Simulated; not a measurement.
# WFeBa2O6, a composed functional: a self-consistent calculation at fixed positions

Program: an electronic-structure code (development build), plane waves with its own PAW datasets. The cell is strained, with displaced atoms. It was generated, and needn't be a real material.

## Input

Lengths are in Å, energies in eV and positions fractional. Keys for the starting density, mixing and convergence are left out.

```yaml
crystal:
  lattice:
    - [-2.884999, 2.931219, 4.067524]
    - [2.937856, -2.787627, 4.003259]
    - [2.878128, 2.780756, -3.965822]
  atoms:
    - { symbol: W, position: [0.991631, 0.985847, 0.974712] }
    - { symbol: Fe, position: [0.45684, 0.502136, 0.983586] }
    - { symbol: Ba, position: [0.753643, 0.289002, 0.50912] }
    - { symbol: Ba, position: [0.256391, 0.75469, 0.501654] }
    - { symbol: O, position: [0.279089, 0.231771, 0.478672] }
    - { symbol: O, position: [0.267135, 0.761687, 0.025877] }
    - { symbol: O, position: [0.787751, 0.744017, 0.520484] }
    - { symbol: O, position: [0.769607, 0.231054, 0.987322] }
    - { symbol: O, position: [0.259061, 0.24691, 0.009271] }
    - { symbol: O, position: [0.763625, 0.821135, 0.060522] }
kpoints:
  mp_grid: { grid: [2, 2, 3], shift: [0, 0, 0] }
magnetization:
  spin_polarized: false
scf:
  occupations: { method: fermi_dirac }
hamiltonian:
  pseudopotentials: { kind: paw }
  xc:
    exchange: pbe
    correlation: pbe
    exx: { coeff: 0.29, omega: 0.279 }
basis:
  ecutwfc: 420
```

## Result

The hybrid ran on the mesh above. Its free energy and density were then corrected to a 4×4×5 mesh, by adding the change that a PBE run showed between the two meshes.

- Free energy: -30184.7497 eV per cell, -3018.4750 eV per atom (its zero depends on the PAW datasets)
- Valence electrons: 86
- k-points at the start of the run: 8
- Spin: not polarised

Electrons near each atom are the smooth valence density's integral over a sphere (radii in Å: W 1.40, Fe 1.40, Ba 1.40, O 0.95). The spheres may overlap, only waves up to 11 Å⁻¹ are summed, and the values aren't ionic charges.

| Atom | Electrons |
|---|---|
| W 1 | 13.08 |
| Fe 2 | 15.88 |
| Ba 3 | 7.42 |
| Ba 4 | 7.39 |
| O 5 | 5.73 |
| O 6 | 5.79 |
| O 7 | 5.80 |
| O 8 | 5.74 |
| O 9 | 5.77 |
| O 10 | 5.72 |

Long-wave Fourier components of the smooth valence density, as its integral over the cell times exp(-iG·r), in electrons:

| h k l | d, Å | Re | Im |
|---|---|---|---|
| 0 1 0 | 4.747 | -0.88 | 0.68 |
| 1 0 0 | 4.740 | -2.56 | -3.30 |
| 1 0 -1 | 4.689 | -2.02 | -3.85 |
| 0 1 -1 | 4.584 | -0.95 | 0.96 |
| 1 -1 0 | 4.080 | 20.9 | 2.14 |
| 0 0 1 | 4.069 | 21.4 | 0.47 |
| 1 1 -1 | 4.033 | 21.8 | 2.00 |
| 1 1 0 | 2.915 | 15.6 | 5.58 |
| 1 -1 -1 | 2.908 | 14.7 | 7.90 |
| 2 0 -1 | 2.892 | 13.8 | 1.59 |
| 1 -1 1 | 2.855 | 14.7 | 8.84 |
| 0 2 -1 | 2.845 | 15.2 | -0.50 |
| 1 1 -2 | 2.816 | 15.0 | -1.43 |
| 0 1 1 | 2.485 | -1.07 | -0.99 |

This state isn't known to be the ground state.
